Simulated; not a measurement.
# C6GeF10, PBE: a self-consistent calculation at fixed positions

Program: an electronic-structure code (development build), plane waves with its own PAW datasets. The system is an isolated atom, molecule or cluster in a periodic box.

## Input

Lengths are in Å, energies in eV and positions fractional. Keys for the starting density, mixing and convergence are left out.

```yaml
crystal:
  lattice:
    - [16.224995, 0.0, 0.0]
    - [0.0, 13.177224, 0.0]
    - [0.0, 0.0, 13.826374]
  atoms:
    - { symbol: C, position: [0.564689413, 0.599834915, 0.628382473] }
    - { symbol: C, position: [0.529468393, 0.561776368, 0.53256356] }
    - { symbol: C, position: [0.439712413, 0.526321818, 0.553659127] }
    - { symbol: C, position: [0.390409908, 0.51036709, 0.469392778] }
    - { symbol: C, position: [0.338102028, 0.505459222, 0.397966108] }
    - { symbol: Ge, position: [0.597429988, 0.4430176, 0.481705171] }
    - { symbol: C, position: [0.694122879, 0.462732897, 0.450580062] }
    - { symbol: F, position: [0.642571661, 0.636836526, 0.605705748] }
    - { symbol: F, position: [0.566508314, 0.521870824, 0.693307229] }
    - { symbol: F, position: [0.518288521, 0.678198628, 0.662010951] }
    - { symbol: F, position: [0.523303919, 0.629990989, 0.466792342] }
    - { symbol: F, position: [0.420654191, 0.493127897, 0.633647238] }
    - { symbol: F, position: [0.261352856, 0.467442213, 0.411537594] }
    - { symbol: F, position: [0.359499677, 0.521421944, 0.306692771] }
    - { symbol: F, position: [0.548189255, 0.321801372, 0.470196984] }
    - { symbol: F, position: [0.7265248, 0.553642211, 0.457007645] }
    - { symbol: F, position: [0.738647144, 0.385961131, 0.418561867] }
kpoints:
  mp_grid: { grid: [1, 1, 1], shift: [0.0, 0.0, 0.0] }
magnetization:
  spin_polarized: false
scf:
  occupations: { method: gaussian, width: 0.1021 }
  lower_state_search: "off"
hamiltonian:
  pseudopotentials: { kind: paw }
  xc: pbe
basis:
  ecutwfc: 420
```

## Result

- Free energy: -13868.8472 eV per cell, -815.8145 eV per atom (its zero depends on the PAW datasets)
- Energy extrapolated to zero smearing: -13868.8389 eV per cell
- Valence electrons: 108
- k-points at the start of the run: 1
- Spin: not polarised

Electrons near each atom are the smooth valence density's integral over a sphere (radii in Å: C 1.06, Ge 1.40, F 0.96). The spheres may overlap, only waves up to 11 Å⁻¹ are summed, and the values aren't ionic charges.

| Atom | Electrons |
|---|---|
| C 1 | 5.44 |
| C 2 | 5.07 |
| C 3 | 5.25 |
| C 4 | 4.57 |
| C 5 | 5.32 |
| Ge 6 | 14.04 |
| C 7 | 5.39 |
| F 8 | 6.80 |
| F 9 | 6.82 |
| F 10 | 6.82 |
| F 11 | 6.92 |
| F 12 | 6.95 |
| F 13 | 6.80 |
| F 14 | 6.83 |
| F 15 | 6.66 |
| F 16 | 6.86 |
| F 17 | 6.85 |

Long-wave Fourier components of the smooth valence density, as its integral over the cell times exp(-iG·r), in electrons:

| h k l | d, Å | Re | Im |
|---|---|---|---|
| 1 0 0 | 16.225 | -72.2 | 16.8 |
| 0 0 1 | 13.826 | -84.9 | 2.67 |
| 0 1 0 | 13.177 | -88.9 | 7.18 |
| 1 0 1 | 10.524 | 47.3 | -29.9 |
| 1 0 -1 | 10.524 | 63.6 | -5.45 |
| 1 1 0 | 10.229 | 57.7 | -19.5 |
| 1 -1 0 | 10.229 | 57.2 | -0.39 |
| 0 1 1 | 9.539 | 56.1 | -1.56 |
| 0 1 -1 | 9.539 | 82.9 | -2.33 |
| 1 1 1 | 8.223 | -27.8 | 18.4 |
| 1 1 -1 | 8.223 | -61.9 | 14.0 |
| 1 -1 1 | 8.223 | -44.9 | 22.4 |
| 1 -1 -1 | 8.223 | -40.4 | -7.69 |
| 2 0 0 | 8.113 | 13.4 | -17.8 |

This state isn't known to be the ground state.
